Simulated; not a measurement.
# H6Er2O6, a composed functional: a self-consistent calculation at fixed positions

Program: an electronic-structure code (development build), plane waves with its own PAW datasets. The cell matches entry 4031387 of the Crystallography Open Database, at 0.986 times its volume per atom.

## Input

Lengths are in Å, energies in eV and positions fractional. Keys for the starting density, mixing and convergence are left out.

```yaml
crystal:
  lattice:
    - [6.213676, 0.0, 0.0]
    - [-3.106838, 5.381205, 0.0]
    - [0.0, 0.0, 3.510433]
  atoms:
    - { symbol: H, position: [0.23, 0.14, 0.25] }
    - { symbol: H, position: [0.09, 0.23, 0.75] }
    - { symbol: H, position: [0.86, 0.09, 0.25] }
    - { symbol: H, position: [0.77, 0.86, 0.75] }
    - { symbol: H, position: [0.91, 0.77, 0.25] }
    - { symbol: H, position: [0.14, 0.91, 0.75] }
    - { symbol: Er, position: [0.33333, 0.66667, 0.25] }
    - { symbol: Er, position: [0.66666, 0.33333, 0.75] }
    - { symbol: O, position: [0.3945, 0.3101, 0.25] }
    - { symbol: O, position: [0.0844, 0.3945, 0.75] }
    - { symbol: O, position: [0.6899, 0.0844, 0.25] }
    - { symbol: O, position: [0.6055, 0.6899, 0.75] }
    - { symbol: O, position: [0.9156, 0.6055, 0.25] }
    - { symbol: O, position: [0.3101, 0.9156, 0.75] }
kpoints:
  mp_grid: { grid: [4, 4, 5], shift: [0.0, 0.0, 0.5] }
magnetization:
  spin_polarized: false
scf:
  occupations: { method: fermi_dirac, width: 0.1001 }
  lower_state_search: "off"
hamiltonian:
  pseudopotentials: { kind: paw }
  xc: { exchange: slater, correlation: pbe }
basis:
  ecutwfc: 420
```

## Result

- Free energy: -26950.0853 eV per cell, -1925.0061 eV per atom (its zero depends on the PAW datasets)
- Energy extrapolated to zero smearing: -26949.4336 eV per cell
- Valence electrons: 86
- k-points at the start of the run: 12
- Spin: not polarised

Electrons near each atom are the smooth valence density's integral over a sphere (radii in Å: H 0.66, Er 1.40, O 0.95). The spheres may overlap, only waves up to 11 Å⁻¹ are summed, and the values aren't ionic charges.

| Atom | Electrons |
|---|---|
| H 1 | 0.88 |
| H 2 | 0.88 |
| H 3 | 0.88 |
| H 4 | 0.88 |
| H 5 | 0.88 |
| H 6 | 0.88 |
| Er 7 | 19.96 |
| Er 8 | 19.96 |
| O 9 | 5.71 |
| O 10 | 5.71 |
| O 11 | 5.71 |
| O 12 | 5.71 |
| O 13 | 5.71 |
| O 14 | 5.71 |

Long-wave Fourier components of the smooth valence density, as its integral over the cell times exp(-iG·r), in electrons:

| h k l | d, Å | Re | Im |
|---|---|---|---|
| 1 0 0 | 5.381 | -19.7 | 0.00 |
| 0 1 0 | 5.381 | -19.7 | 0.00 |
| 1 -1 0 | 5.381 | -19.7 | 0.00 |
| 1 1 0 | 3.107 | 18.9 | 0.00 |
| 2 -1 0 | 3.107 | 18.9 | 0.00 |
| 1 -2 0 | 3.107 | 18.9 | 0.00 |
| 0 1 1 | 2.940 | 17.2 | 0.00 |
| 0 1 -1 | 2.940 | -17.2 | 0.00 |
| 1 0 1 | 2.940 | -17.2 | 0.00 |
| 1 0 -1 | 2.940 | 17.2 | 0.00 |
| 1 -1 1 | 2.940 | 17.2 | 0.00 |
| 1 -1 -1 | 2.940 | -17.2 | 0.00 |
| 2 0 0 | 2.691 | -14.3 | 0.00 |
| 0 2 0 | 2.691 | -14.3 | 0.00 |

This state isn't known to be the ground state.
